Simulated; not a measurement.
# Au2Cl8Tl2, a composed functional: a self-consistent calculation at fixed positions

Program: an electronic-structure code (development build), plane waves with its own PAW datasets. The cell is a crystal's, with a point defect. It was generated, and needn't be a real material.

## Input

Lengths are in Å, energies in eV and positions fractional. Keys for the starting density, mixing and convergence are left out.

```yaml
crystal:
  lattice:
    - [-0.082626, 5.679422, 0.111609]
    - [6.703959, -2.926933, -0.01896]
    - [2.140326, -0.210139, -9.053378]
  atoms:
    - { symbol: Au, position: [0.037335, 0.519137, 0.503329] }
    - { symbol: Au, position: [0.473405, 0.489155, 0.01103] }
    - { symbol: Cl, position: [0.244958, 0.015778, 0.744001] }
    - { symbol: Tl, position: [0.786395, 0.012715, 0.246447] }
    - { symbol: Cl, position: [0.798844, 0.149916, 0.558635] }
    - { symbol: Cl, position: [0.645738, 0.872329, 0.933122] }
    - { symbol: Cl, position: [0.203832, 0.866373, 0.426434] }
    - { symbol: Cl, position: [0.327735, 0.13202, 0.071537] }
    - { symbol: Cl, position: [0.716727, 0.553139, 0.650149] }
    - { symbol: Cl, position: [0.166268, 0.450689, 0.847241] }
    - { symbol: Tl, position: [0.270046, 0.458098, 0.359468] }
    - { symbol: Cl, position: [0.805626, 0.522493, 0.138787] }
kpoints:
  mp_grid: { grid: [4, 3, 2], shift: [0.0, 0.0, 0.5] }
magnetization:
  spin_polarized: false
scf:
  occupations: { method: gaussian, width: 0.0917 }
  lower_state_search: "off"
hamiltonian:
  pseudopotentials: { kind: paw }
  xc: { exchange: { slater: 0.77, b88: 0.23 }, correlation: pbe }
basis:
  ecutwfc: 420
```

## Result

- Free energy: -56350.2703 eV per cell, -4695.8559 eV per atom (its zero depends on the PAW datasets)
- Energy extrapolated to zero smearing: -56350.2321 eV per cell
- Valence electrons: 120
- k-points at the start of the run: 12
- Spin: not polarised

Electrons near each atom are the smooth valence density's integral over a sphere (radii in Å: Au 1.40, Cl 1.28, Tl 1.40). The spheres may overlap, only waves up to 11 Å⁻¹ are summed, and the values aren't ionic charges.

| Atom | Electrons |
|---|---|
| Au 1 | 18.28 |
| Au 2 | 18.09 |
| Cl 3 | 5.89 |
| Tl 4 | 11.08 |
| Cl 5 | 6.07 |
| Cl 6 | 6.00 |
| Cl 7 | 6.17 |
| Cl 8 | 6.10 |
| Cl 9 | 6.05 |
| Cl 10 | 6.18 |
| Tl 11 | 11.59 |
| Cl 12 | 6.31 |

Long-wave Fourier components of the smooth valence density, as the integral over the cell of the density times exp(-iG·r), in electrons:

| h k l | d, Å | Re | Im |
|---|---|---|---|
| 0 0 1 | 9.060 | -3.56 | -10.3 |
| 0 1 0 | 6.492 | -28.6 | -2.95 |
| 0 1 1 | 5.945 | 1.48 | -3.65 |
| 1 -1 0 | 5.234 | 3.06 | 12.3 |
| 1 0 0 | 5.166 | 1.92 | -6.73 |
| 1 -1 -1 | 4.804 | 23.4 | 0.24 |
| 0 1 -1 | 4.793 | 4.96 | -1.24 |
| 1 0 1 | 4.593 | -30.4 | 4.26 |
| 0 0 2 | 4.530 | 22.6 | 1.11 |
| 1 0 -1 | 4.389 | -35.3 | 4.47 |
| 1 -1 1 | 4.301 | 40.4 | -5.71 |
| 0 1 2 | 4.180 | -33.8 | 0.37 |
| 1 -1 -2 | 3.663 | 15.2 | 0.35 |
| 1 0 2 | 3.499 | 15.4 | -5.90 |

This state isn't known to be the ground state.
